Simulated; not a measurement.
# In2Zn2, r2SCAN: a self-consistent calculation at fixed positions

Program: an electronic-structure code (development build), plane waves with its own PAW datasets. The cell is a known structure type with other elements put in, then strained and with its atoms displaced. It was generated, and needn't be a real material.

## Input

Lengths are in Å, energies in eV and positions fractional. Keys for the starting density, mixing and convergence are left out.

```yaml
crystal:
  lattice:
    - [2.275625, 3.790526, -0.066633]
    - [-2.304692, 3.807308, -0.124148]
    - [0.09272, -0.177569, 7.300934]
  atoms:
    - { symbol: In, position: [0.306081, 0.29935, 0.39311] }
    - { symbol: In, position: [0.702304, 0.620411, 0.834104] }
    - { symbol: Zn, position: [0.382502, 0.28186, 0.003758] }
    - { symbol: Zn, position: [0.504199, 0.669115, 0.549758] }
kpoints:
  mp_grid: { grid: [5, 5, 3], shift: [0.5, 0.0, 0.0] }
magnetization:
  spin_polarized: false
scf:
  occupations: { method: fermi_dirac }
  lower_state_search: "off"
hamiltonian:
  pseudopotentials: { kind: paw }
  xc: r2scan
basis:
  ecutwfc: 500
```

## Result

- Free energy: -17872.1676 eV per cell, -4468.0419 eV per atom (its zero depends on the PAW datasets)
- Energy extrapolated to zero smearing: -17872.1302 eV per cell
- Valence electrons: 50
- k-points at the start of the run: 38
- Spin: not polarised

Electrons near each atom are the smooth valence density's integral over a sphere (radii in Å: In 1.40, Zn 1.40). The spheres may overlap, only waves up to 11 Å⁻¹ are summed, and the values aren't ionic charges.

| Atom | Electrons |
|---|---|
| In 1 | 11.38 |
| In 2 | 11.52 |
| Zn 3 | 10.99 |
| Zn 4 | 11.46 |

Long-wave Fourier components of the smooth valence density, as its integral over the cell times exp(-iG·r), in electrons:

| h k l | d, Å | Re | Im |
|---|---|---|---|
| 0 0 1 | 7.293 | -2.70 | 5.97 |
| 0 1 0 | 3.932 | -16.0 | -3.42 |
| 1 0 0 | 3.910 | -22.5 | -6.01 |
| 1 1 0 | 3.795 | -11.4 | -2.81 |
| 0 0 2 | 3.646 | 14.4 | 10.2 |
| 0 1 -1 | 3.531 | 14.1 | -2.11 |
| 1 0 -1 | 3.451 | 15.1 | 6.94 |
| 1 0 1 | 3.440 | -9.08 | 0.96 |
| 1 1 -1 | 3.437 | -17.7 | 5.22 |
| 0 1 1 | 3.395 | -11.1 | -12.1 |
| 1 1 1 | 3.301 | 6.73 | 9.66 |
| 0 1 -2 | 2.739 | -8.74 | -1.97 |
| 1 1 -2 | 2.697 | 1.76 | 14.8 |
| 1 0 -2 | 2.672 | -12.2 | -10.6 |

This state isn't known to be the ground state.
